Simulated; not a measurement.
# KFe2B2, a composed functional: a self-consistent calculation at fixed positions

Program: an electronic-structure code (development build), plane waves with its own PAW datasets. The cell is a known structure type with other elements put in, at an estimated volume. It was generated, and needn't be a real material.

## Input

Lengths are in Å, energies in eV and positions fractional. Keys for the starting density, mixing and convergence are left out.

```yaml
crystal:
  lattice:
    - [0.0, 3.74675, 0.0]
    - [3.74675, 0.0, 0.0]
    - [1.873375, 1.873375, -5.007472]
  atoms:
    - { symbol: K, position: [0.0, 0.0, 0.0] }
    - { symbol: Fe, position: [0.75, 0.25, 0.5], spin: 4.0 }
    - { symbol: Fe, position: [0.25, 0.75, 0.5], spin: 4.0 }
    - { symbol: B, position: [0.375, 0.375, 0.25] }
    - { symbol: B, position: [0.625, 0.625, 0.75] }
kpoints:
  mp_grid: { grid: [5, 5, 4], shift: [0, 0, 0] }
magnetization:
  spin_polarized: true
scf:
  occupations: { method: cold, width: 0.1374 }
hamiltonian:
  pseudopotentials: { kind: paw }
  xc:
    exchange: pbe
    correlation: pbe
    exx: [{ coeff: 0.218, omega: 0.562 }, { coeff: 0.043 }]
basis:
  ecutwfc: 420
```

## Result

- Free energy: -10804.9728 eV per cell, -2160.9946 eV per atom (its zero depends on the PAW datasets)
- Energy extrapolated to zero smearing: -10804.9720 eV per cell
- Valence electrons: 47
- k-points at the start of the run: 33
- Spin: collinear
- Total spin moment of the cell: about 4.4 μB

Electrons near each atom are the smooth valence density's integral over a sphere (radii in Å: K 1.40, Fe 1.40, B 1.15). The spheres may overlap, only waves up to 11 Å⁻¹ are summed, and the values aren't ionic charges. The spin moments are the program's own, from other spheres that don't overlap.

| Atom | Electrons | Spin moment, μB |
|---|---|---|
| K 1 | 8.07 | -0.06 |
| Fe 2 | 15.65 | 2.87 |
| Fe 3 | 15.65 | 2.86 |
| B 4 | 2.57 | -0.40 |
| B 5 | 2.57 | -0.40 |

Long-wave Fourier components of the smooth valence density, as its integral over the cell times exp(-iG·r), in electrons:

| h k l | d, Å | Re | Im |
|---|---|---|---|
| 0 0 1 | 5.008 | -20.8 | 0.00 |
| 0 1 0 | 3.509 | 3.40 | -0.01 |
| 0 1 1 | 3.509 | 3.40 | 0.01 |
| 1 0 0 | 3.509 | 3.40 | 0.01 |
| 1 0 1 | 3.509 | 3.40 | -0.01 |
| 1 1 1 | 2.649 | -14.4 | 0.00 |
| 1 -1 0 | 2.649 | -14.4 | 0.00 |
| 0 0 2 | 2.504 | 22.6 | 0.00 |
| 0 1 2 | 2.493 | 5.50 | 0.03 |
| 0 1 -1 | 2.493 | 5.49 | -0.03 |
| 1 0 2 | 2.493 | 5.50 | -0.03 |
| 1 0 -1 | 2.493 | 5.49 | 0.03 |
| 1 1 0 | 2.342 | 23.0 | 0.00 |
| 1 1 2 | 2.342 | 23.0 | 0.00 |

This state isn't known to be the ground state.
